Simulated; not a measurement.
# Si2C2H4Zr2, r2SCAN: a self-consistent calculation at fixed positions

Program: an electronic-structure code (development build), plane waves with its own PAW datasets. The cell is a stack of two films. It was generated, and needn't be a real material.

## Input

Lengths are in Å, energies in eV and positions fractional. Keys for the starting density, mixing and convergence are left out.

```yaml
crystal:
  lattice:
    - [3.260023, 0.052451, 0.053365]
    - [1.589966, 2.857864, 0.003743]
    - [0.193644, -0.088742, 11.346224]
  atoms:
    - { symbol: Si, position: [0.527955, 0.426048, 0.065323] }
    - { symbol: Si, position: [0.843288, 0.816482, 0.270483] }
    - { symbol: C, position: [0.826488, 0.799135, 0.131979] }
    - { symbol: C, position: [0.09675, 0.168537, 0.324293] }
    - { symbol: H, position: [0.732152, 0.22076, 0.508063] }
    - { symbol: H, position: [0.13214, 0.532225, 0.773051] }
    - { symbol: H, position: [0.37584, 0.896474, 0.62333] }
    - { symbol: H, position: [0.758344, 0.248301, 0.896377] }
    - { symbol: Zr, position: [0.037184, 0.53265, 0.574093] }
    - { symbol: Zr, position: [0.471205, 0.909192, 0.81841] }
kpoints:
  mp_grid: { grid: [6, 6, 2], shift: [0.5, 0.5, 0.5] }
magnetization:
  spin_polarized: false
scf:
  occupations: { method: cold, width: 0.0604 }
  lower_state_search: "off"
hamiltonian:
  pseudopotentials: { kind: paw }
  xc: r2scan
basis:
  ecutwfc: 500
```

## Result

- Free energy: -10234.0879 eV per cell, -1023.4088 eV per atom (its zero depends on the PAW datasets)
- Energy extrapolated to zero smearing: -10234.0880 eV per cell
- Valence electrons: 44
- k-points at the start of the run: 36
- Spin: not polarised

Electrons near each atom are the smooth valence density's integral over a sphere (radii in Å: Si 1.40, C 1.06, H 0.66, Zr 1.40). The spheres may overlap, only waves up to 11 Å⁻¹ are summed, and the values aren't ionic charges.

| Atom | Electrons |
|---|---|
| Si 1 | 3.58 |
| Si 2 | 4.84 |
| C 3 | 4.25 |
| C 4 | 3.81 |
| H 5 | 0.73 |
| H 6 | 0.78 |
| H 7 | 0.78 |
| H 8 | 0.71 |
| Zr 9 | 10.13 |
| Zr 10 | 10.21 |

Long-wave Fourier components of the smooth valence density, as its integral over the cell times exp(-iG·r), in electrons:

| h k l | d, Å | Re | Im |
|---|---|---|---|
| 0 0 1 | 11.340 | -2.43 | 6.23 |
| 0 0 2 | 5.670 | -3.52 | -2.22 |
| 0 0 3 | 3.780 | -7.50 | 4.64 |
| 0 0 4 | 2.835 | -4.73 | -14.1 |
| 0 1 0 | 2.832 | 0.73 | 3.90 |
| 1 1 0 | 2.828 | -9.53 | -0.97 |
| 1 0 0 | 2.822 | 2.44 | -0.18 |
| 1 0 1 | 2.762 | -4.23 | -2.11 |
| 0 1 -1 | 2.758 | 7.67 | 2.26 |
| 1 1 1 | 2.757 | 4.43 | -4.97 |
| 0 1 1 | 2.737 | 2.61 | 2.02 |
| 1 1 -1 | 2.730 | 0.12 | 3.15 |
| 1 0 -1 | 2.715 | -9.60 | 7.40 |
| 1 0 2 | 2.564 | 5.23 | -4.81 |

This state isn't known to be the ground state.
